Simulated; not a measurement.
# Zr4N4, a composed functional: a self-consistent calculation at fixed positions

Program: an electronic-structure code (development build), plane waves with its own PAW datasets. The cell is strained, with displaced atoms. It was generated, and needn't be a real material.

## Input

Lengths are in Å, energies in eV and positions fractional. Keys for the starting density, mixing and convergence are left out.

```yaml
crystal:
  lattice:
    - [-2.315493, 2.342637, 4.658504]
    - [2.419848, -2.338532, 4.708628]
    - [2.375805, 2.348719, 0.027115]
  atoms:
    - { symbol: Zr, position: [0.01664, 0.976833, 0.95576] }
    - { symbol: Zr, position: [0.000332, 0.526157, 0.484957] }
    - { symbol: Zr, position: [0.52434, 0.983893, 0.505015] }
    - { symbol: Zr, position: [0.48032, 0.52801, 0.997456] }
    - { symbol: "N", position: [0.290782, 0.235715, 0.001557] }
    - { symbol: "N", position: [0.258327, 0.754368, 0.534005] }
    - { symbol: "N", position: [0.723271, 0.288807, 0.504467] }
    - { symbol: "N", position: [0.780105, 0.76712, 0.060853] }
kpoints:
  mp_grid: { grid: [4, 4, 5], shift: [0.5, 0.0, 0.0] }
magnetization:
  spin_polarized: false
scf:
  occupations: { method: cold, width: 0.0271 }
  lower_state_search: "off"
hamiltonian:
  pseudopotentials: { kind: paw }
  xc:
    exchange: { pbe: { weight: 1.0, kappa: 1.046, mu: 0.1996 } }
    correlation: { pbe: { weight: 1.0, beta: 0.0501 } }
basis:
  ecutwfc: 420
```

## Result

- Free energy: -18267.2710 eV per cell, -2283.4089 eV per atom (its zero depends on the PAW datasets)
- Energy extrapolated to zero smearing: -18267.2710 eV per cell
- Valence electrons: 68
- k-points at the start of the run: 40
- Spin: not polarised

Electrons near each atom are the smooth valence density's integral over a sphere (radii in Å: Zr 1.40, N 1.02). The spheres may overlap, only waves up to 11 Å⁻¹ are summed, and the values aren't ionic charges.

| Atom | Electrons |
|---|---|
| Zr 1 | 10.31 |
| Zr 2 | 10.24 |
| Zr 3 | 10.23 |
| Zr 4 | 10.29 |
| N 5 | 4.82 |
| N 6 | 5.03 |
| N 7 | 4.81 |
| N 8 | 5.03 |

Long-wave Fourier components of the smooth valence density, as its integral over the cell times exp(-iG·r), in electrons:

| h k l | d, Å | Re | Im |
|---|---|---|---|
| 0 1 0 | 5.465 | 0.04 | 5.61 |
| 1 0 0 | 5.388 | -1.16 | -0.71 |
| 1 1 0 | 4.683 | 0.35 | 3.14 |
| 0 0 1 | 3.340 | -0.40 | 0.99 |
| 1 -1 0 | 3.329 | -0.13 | -2.12 |
| 0 1 1 | 2.874 | 1.51 | 2.05 |
| 1 2 0 | 2.843 | -2.02 | 0.61 |
| 1 0 1 | 2.839 | 2.12 | -1.93 |
| 1 0 -1 | 2.839 | -1.70 | -2.84 |
| 0 1 -1 | 2.827 | 0.68 | -1.96 |
| 2 1 0 | 2.810 | -0.94 | -0.79 |
| 1 1 1 | 2.740 | 9.09 | 4.52 |
| 0 2 0 | 2.732 | 7.90 | 0.85 |
| 1 1 -1 | 2.699 | 7.99 | -3.09 |

This state isn't known to be the ground state.
